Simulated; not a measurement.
# K3Au3Sb2, r2SCAN: a self-consistent calculation at fixed positions

Program: an electronic-structure code (development build), plane waves with its own PAW datasets. The cell is a crystal's, with a point defect. It was generated, and needn't be a real material.

## Input

Lengths are in Å, energies in eV and positions fractional. Keys for the starting density, mixing and convergence are left out.

```yaml
crystal:
  lattice:
    - [6.348517, 0.033146, -0.065103]
    - [-3.145553, 5.467929, 0.023871]
    - [-3.240037, 1.799994, 7.424458]
  atoms:
    - { symbol: K, position: [0.495584, 0.506168, 0.511028] }
    - { symbol: Au, position: [0.496376, 0.999269, 0.99712] }
    - { symbol: Au, position: [0.990494, 0.490759, 0.01461] }
    - { symbol: Sb, position: [0.502288, 0.495552, 0.990605] }
    - { symbol: Sb, position: [0.249428, 0.75412, 0.744832] }
    - { symbol: Au, position: [0.745625, 0.256446, 0.262684] }
    - { symbol: K, position: [0.073985, 0.934454, 0.232904] }
    - { symbol: K, position: [0.91795, 0.080269, 0.755937] }
kpoints:
  mp_grid: { grid: [4, 4, 3], shift: [0.0, 0.0, 0.5] }
magnetization:
  spin_polarized: false
scf:
  occupations: { method: fermi_dirac }
  lower_state_search: "off"
hamiltonian:
  pseudopotentials: { kind: paw }
  xc: r2scan
basis:
  ecutwfc: 500
```

## Result

- Free energy: -57117.7504 eV per cell, -7139.7188 eV per atom (its zero depends on the PAW datasets)
- Energy extrapolated to zero smearing: -57117.7149 eV per cell
- Valence electrons: 114
- k-points at the start of the run: 26
- Spin: not polarised

Electrons near each atom are the smooth valence density's integral over a sphere (radii in Å: K 1.40, Au 1.40, Sb 1.40). The spheres may overlap, only waves up to 11 Å⁻¹ are summed, and the values aren't ionic charges.

| Atom | Electrons |
|---|---|
| K 1 | 7.79 |
| Au 2 | 17.86 |
| Au 3 | 17.83 |
| Sb 4 | 13.21 |
| Sb 5 | 13.26 |
| Au 6 | 17.93 |
| K 7 | 7.83 |
| K 8 | 7.84 |

Long-wave Fourier components of the smooth valence density, as its integral over the cell times exp(-iG·r), in electrons:

| h k l | d, Å | Re | Im |
|---|---|---|---|
| 0 0 1 | 7.394 | 39.9 | -3.84 |
| 1 0 0 | 5.331 | -7.28 | 4.73 |
| 1 -1 -1 | 5.330 | -12.4 | -6.91 |
| 0 1 0 | 5.328 | -6.97 | -5.37 |
| 1 0 -1 | 4.979 | -25.9 | 2.43 |
| 0 1 1 | 4.910 | -25.9 | 0.86 |
| 1 -1 0 | 4.874 | -32.3 | -1.27 |
| 1 -1 -2 | 3.926 | 7.35 | 0.01 |
| 0 1 -1 | 3.905 | 15.8 | -1.46 |
| 1 0 1 | 3.874 | 15.3 | -2.45 |
| 0 0 2 | 3.697 | 7.65 | -0.83 |
| 1 0 -2 | 3.490 | -21.7 | 1.10 |
| 0 1 2 | 3.444 | -21.2 | 4.52 |
| 1 -1 1 | 3.418 | -29.3 | 3.03 |

This state isn't known to be the ground state.
